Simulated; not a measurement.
# TiCo, HSE06: a self-consistent calculation at fixed positions

Program: an electronic-structure code (development build), plane waves with its own PAW datasets. The cell is a known structure type with other elements put in, at an estimated volume. It was generated, and needn't be a real material.

## Input

Lengths are in Å, energies in eV and positions fractional. Keys for the starting density, mixing and convergence are left out.

```yaml
crystal:
  lattice:
    - [2.922108, 0.0, 0.0]
    - [0.0, 2.922108, 0.0]
    - [0.0, 0.0, 2.922108]
  atoms:
    - { symbol: Ti, position: [0.0, 0.0, 0.0], spin: 1.0 }
    - { symbol: Co, position: [0.5, 0.5, 0.5], spin: 3.0 }
kpoints:
  mp_grid: { grid: [6, 6, 6], shift: [0, 0, 0] }
magnetization:
  spin_polarized: true
scf:
  occupations: { method: fermi_dirac, width: 0.0843 }
hamiltonian:
  pseudopotentials: { kind: paw }
  xc: hse06
basis:
  ecutwfc: 420
```

## Result

- Free energy: -7624.0073 eV per cell, -3812.0036 eV per atom (its zero depends on the PAW datasets)
- Energy extrapolated to zero smearing: -7623.9932 eV per cell
- Valence electrons: 29
- k-points at the start of the run: 20
- Spin: collinear
- Total spin moment of the cell: about 0.9 μB

Electrons near each atom are the smooth valence density's integral over a sphere (radii in Å: Ti 1.40, Co 1.39). The spheres may overlap, only waves up to 11 Å⁻¹ are summed, and the values aren't ionic charges. The spin moments are the program's own, from other spheres that don't overlap.

| Atom | Electrons | Spin moment, μB |
|---|---|---|
| Ti 1 | 11.39 | -0.40 |
| Co 2 | 17.13 | 1.63 |

Long-wave Fourier components of the smooth valence density, as its integral over the cell times exp(-iG·r), in electrons:

| h k l | d, Å | Re | Im |
|---|---|---|---|
| 0 0 1 | 2.922 | -5.37 | 0.00 |
| 0 1 0 | 2.922 | -5.37 | 0.00 |
| 1 0 0 | 2.922 | -5.37 | 0.00 |
| 0 1 1 | 2.066 | 14.7 | 0.00 |
| 0 1 -1 | 2.066 | 14.7 | 0.00 |
| 1 0 1 | 2.066 | 14.7 | 0.00 |
| 1 0 -1 | 2.066 | 14.7 | 0.00 |
| 1 1 0 | 2.066 | 14.7 | 0.00 |
| 1 -1 0 | 2.066 | 14.7 | 0.00 |
| 1 1 1 | 1.687 | -4.33 | 0.00 |
| 1 1 -1 | 1.687 | -4.33 | 0.00 |
| 1 -1 1 | 1.687 | -4.33 | 0.00 |
| 1 -1 -1 | 1.687 | -4.33 | 0.00 |
| 0 0 2 | 1.461 | 9.58 | 0.00 |

This state isn't known to be the ground state.
